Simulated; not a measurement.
# Ba3Er4O9, r2SCAN: a self-consistent calculation at fixed positions

Program: an electronic-structure code (development build), plane waves with its own PAW datasets. The cell is a slab in vacuum. It was generated, and needn't be a real material.

## Input

Lengths are in Å, energies in eV and positions fractional. Keys for the starting density, mixing and convergence are left out.

```yaml
crystal:
  lattice:
    - [6.304569, 0.0, 0.0]
    - [-3.434535, -8.49832, 0.0]
    - [0.0, 0.0, 21.41598384]
  atoms:
    - { symbol: Ba, position: [0.031586, 0.983568, 0.39689981] }
    - { symbol: Ba, position: [0.263012, 0.468428, 0.43264335] }
    - { symbol: Ba, position: [0.819758, 0.642021, 0.54369624] }
    - { symbol: Er, position: [0.621339, 0.229265, 0.50952508] }
    - { symbol: Er, position: [0.247696, 0.458874, 0.60310019] }
    - { symbol: Er, position: [0.082982, 0.131391, 0.57382426] }
    - { symbol: Er, position: [0.448437, 0.839208, 0.46410934] }
    - { symbol: O, position: [0.187577, 0.743579, 0.40279248] }
    - { symbol: O, position: [0.67722, 0.71479, 0.43062427] }
    - { symbol: O, position: [0.259408, 0.660319, 0.54445286] }
    - { symbol: O, position: [0.367057, 0.338207, 0.53985187] }
    - { symbol: O, position: [0.80575, 0.393828, 0.43338572] }
    - { symbol: O, position: [0.876135, 0.323201, 0.58001686] }
    - { symbol: O, position: [0.258947, 0.040457, 0.50601057] }
    - { symbol: O, position: [0.644975, 0.069345, 0.40580898] }
    - { symbol: O, position: [0.706937, 0.984012, 0.54633444] }
kpoints:
  mp_grid: { grid: [3, 2, 1], shift: [0.5, 0.5, 0.0] }
magnetization:
  spin_polarized: false
scf:
  occupations: { method: fermi_dirac }
hamiltonian:
  pseudopotentials: { kind: paw }
  xc: r2scan
efield:
  axis: 3
  dipole_correction: true
basis:
  ecutwfc: 500
```

## Result

- Free energy: -71410.8364 eV per cell, -4463.1773 eV per atom (its zero depends on the PAW datasets)
- Energy extrapolated to zero smearing: -71410.1309 eV per cell
- Valence electrons: 172
- k-points at the start of the run: 3
- Spin: not polarised

Electrons near each atom are the smooth valence density's integral over a sphere (radii in Å: Ba 1.40, Er 1.40, O 0.95). The spheres may overlap, only waves up to 11 Å⁻¹ are summed, and the values aren't ionic charges.

| Atom | Electrons |
|---|---|
| Ba 1 | 7.33 |
| Ba 2 | 7.35 |
| Ba 3 | 7.30 |
| Er 4 | 20.03 |
| Er 5 | 20.30 |
| Er 6 | 20.12 |
| Er 7 | 20.10 |
| O 8 | 5.59 |
| O 9 | 5.57 |
| O 10 | 5.61 |
| O 11 | 5.77 |
| O 12 | 5.48 |
| O 13 | 5.65 |
| O 14 | 5.66 |
| O 15 | 5.46 |
| O 16 | 5.54 |

Long-wave Fourier components of the smooth valence density, as its integral over the cell times exp(-iG·r), in electrons:

| h k l | d, Å | Re | Im |
|---|---|---|---|
| 0 0 1 | 21.416 | -155 | 8.13 |
| 0 0 2 | 10.708 | 111 | -14.2 |
| 0 1 0 | 8.498 | 4.39 | -18.1 |
| 0 1 1 | 7.899 | 12.6 | 4.07 |
| 0 1 -1 | 7.899 | -24.3 | 28.5 |
| 0 0 3 | 7.139 | -55.4 | 16.8 |
| 0 1 2 | 6.657 | -22.1 | 6.29 |
| 0 1 -2 | 6.657 | 41.3 | -29.6 |
| 1 -1 0 | 5.973 | -9.79 | 26.1 |
| 1 0 0 | 5.845 | -9.79 | -19.4 |
| 1 -1 1 | 5.753 | 0.65 | -8.66 |
| 1 -1 -1 | 5.753 | 21.8 | -33.1 |
| 1 0 1 | 5.639 | 24.0 | 24.0 |
| 1 0 -1 | 5.639 | 0.99 | 5.84 |

This state isn't known to be the ground state.
